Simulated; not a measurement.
# Sm2P4Ag2, LDA: a self-consistent calculation at fixed positions

Program: an electronic-structure code (development build), plane waves with its own PAW datasets. The cell is a known structure type with other elements put in, then strained and with its atoms displaced. It was generated, and needn't be a real material.

## Input

Lengths are in Å, energies in eV and positions fractional. Keys for the starting density, mixing and convergence are left out.

```yaml
crystal:
  lattice:
    - [-0.02498, 3.995406, -0.059309]
    - [3.895594, -0.02498, 0.101061]
    - [1.679547, 2.135309, -9.954503]
  atoms:
    - { symbol: Sm, position: [0.119402, 0.108138, 0.763699] }
    - { symbol: Sm, position: [0.886591, 0.907203, 0.226624] }
    - { symbol: P, position: [0.334615, 0.36436, 0.325568] }
    - { symbol: P, position: [0.626932, 0.64811, 0.683041] }
    - { symbol: Ag, position: [0.747375, 0.252053, 0.493508] }
    - { symbol: Ag, position: [0.223322, 0.729595, 0.513331] }
    - { symbol: P, position: [0.505879, 0.999389, 0.9914] }
    - { symbol: P, position: [0.001754, 0.473143, 0.003595] }
kpoints:
  mp_grid: { grid: [5, 5, 2], shift: [0.0, 0.5, 0.5] }
magnetization:
  spin_polarized: false
scf:
  occupations: { method: fermi_dirac }
  lower_state_search: "off"
hamiltonian:
  pseudopotentials: { kind: paw }
  xc: lda
basis:
  ecutwfc: 420
```

## Result

- Free energy: -33914.5514 eV per cell, -4239.3189 eV per atom (its zero depends on the PAW datasets)
- Energy extrapolated to zero smearing: -33913.8087 eV per cell
- Valence electrons: 90
- k-points at the start of the run: 25
- Spin: not polarised

Electrons near each atom are the smooth valence density's integral over a sphere (radii in Å: Sm 1.40, P 1.39, Ag 1.40). The spheres may overlap, only waves up to 11 Å⁻¹ are summed, and the values aren't ionic charges.

| Atom | Electrons |
|---|---|
| Sm 1 | 13.77 |
| Sm 2 | 13.73 |
| P 3 | 4.53 |
| P 4 | 4.55 |
| Ag 5 | 18.26 |
| Ag 6 | 18.28 |
| P 7 | 4.22 |
| P 8 | 4.26 |

Long-wave Fourier components of the smooth valence density, as its integral over the cell times exp(-iG·r), in electrons:

| h k l | d, Å | Re | Im |
|---|---|---|---|
| 0 0 1 | 9.962 | -27.7 | 1.14 |
| 0 0 2 | 4.981 | 10.5 | -2.39 |
| 1 0 1 | 3.938 | 13.3 | -0.22 |
| 1 0 0 | 3.894 | 14.8 | -0.45 |
| 0 1 0 | 3.857 | 11.7 | -1.28 |
| 0 1 1 | 3.783 | 12.2 | -0.32 |
| 1 0 2 | 3.468 | -7.85 | -0.49 |
| 0 1 -1 | 3.435 | -1.41 | 0.43 |
| 1 0 -1 | 3.379 | -10.5 | 1.02 |
| 0 0 3 | 3.321 | -24.6 | 0.94 |
| 0 1 2 | 3.285 | -6.50 | -0.55 |
| 1 0 3 | 2.863 | -13.1 | -1.35 |
| 0 1 -2 | 2.858 | -20.4 | 0.69 |
| 1 -1 0 | 2.803 | -7.96 | 0.49 |

This state isn't known to be the ground state.
